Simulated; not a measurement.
# Cs2Pd2I6, r2SCAN: a self-consistent calculation at fixed positions

Program: an electronic-structure code (development build), plane waves with its own PAW datasets. The cell is a known structure type with other elements put in, at an estimated volume. It was generated, and needn't be a real material.

## Input

Lengths are in Å, energies in eV and positions fractional. Keys for the starting density, mixing and convergence are left out.

```yaml
crystal:
  lattice:
    - [8.104128, 0.0, 0.0]
    - [-4.052064, 7.018383, 0.0]
    - [0.0, 0.0, 6.789217]
  atoms:
    - { symbol: Cs, position: [0.3333, 0.6667, 0.75] }
    - { symbol: Cs, position: [0.6666, 0.3333, 0.25] }
    - { symbol: Pd, position: [0.0, 0.0, 0.0] }
    - { symbol: Pd, position: [0.0, 0.0, 0.5] }
    - { symbol: I, position: [0.15948, 0.31895, 0.25] }
    - { symbol: I, position: [0.84053, 0.15948, 0.75] }
    - { symbol: I, position: [0.68105, 0.84053, 0.25] }
    - { symbol: I, position: [0.84052, 0.68105, 0.75] }
    - { symbol: I, position: [0.15947, 0.84052, 0.25] }
    - { symbol: I, position: [0.31895, 0.15947, 0.75] }
kpoints:
  mp_grid: { grid: [3, 3, 3], shift: [0.0, 0.0, 0.0] }
magnetization:
  spin_polarized: false
scf:
  occupations: { method: gaussian, width: 0.0244 }
  lower_state_search: "off"
hamiltonian:
  pseudopotentials: { kind: paw }
  xc: r2scan
basis:
  ecutwfc: 500
```

## Result

- Free energy: -70519.4095 eV per cell, -7051.9409 eV per atom (its zero depends on the PAW datasets)
- Energy extrapolated to zero smearing: -70519.4064 eV per cell
- Valence electrons: 156
- k-points at the start of the run: 8
- Spin: not polarised

Electrons near each atom are the smooth valence density's integral over a sphere (radii in Å: Cs 1.40, Pd 1.40, I 1.40). The spheres may overlap, only waves up to 11 Å⁻¹ are summed, and the values aren't ionic charges.

| Atom | Electrons |
|---|---|
| Cs 1 | 6.67 |
| Cs 2 | 6.67 |
| Pd 3 | 17.16 |
| Pd 4 | 17.16 |
| I 5 | 15.10 |
| I 6 | 15.10 |
| I 7 | 15.10 |
| I 8 | 15.10 |
| I 9 | 15.10 |
| I 10 | 15.10 |

Long-wave Fourier components of the smooth valence density, as its integral over the cell times exp(-iG·r), in electrons:

| h k l | d, Å | Re | Im |
|---|---|---|---|
| 0 1 0 | 7.018 | 45.9 | 0.00 |
| 1 0 0 | 7.018 | 45.9 | 0.00 |
| 1 -1 0 | 7.018 | 45.9 | 0.00 |
| 0 1 1 | 4.880 | 11.5 | 0.00 |
| 0 1 -1 | 4.880 | -11.5 | 0.00 |
| 1 0 1 | 4.880 | -11.5 | 0.00 |
| 1 0 -1 | 4.880 | 11.5 | 0.00 |
| 1 -1 1 | 4.880 | 11.5 | 0.00 |
| 1 -1 -1 | 4.880 | -11.5 | 0.00 |
| 1 1 0 | 4.052 | 12.5 | 0.00 |
| 1 -2 0 | 4.052 | 12.5 | 0.00 |
| 2 -1 0 | 4.052 | 12.5 | 0.01 |
| 0 2 0 | 3.509 | -12.0 | 0.00 |
| 2 0 0 | 3.509 | -12.0 | 0.00 |

This state isn't known to be the ground state.
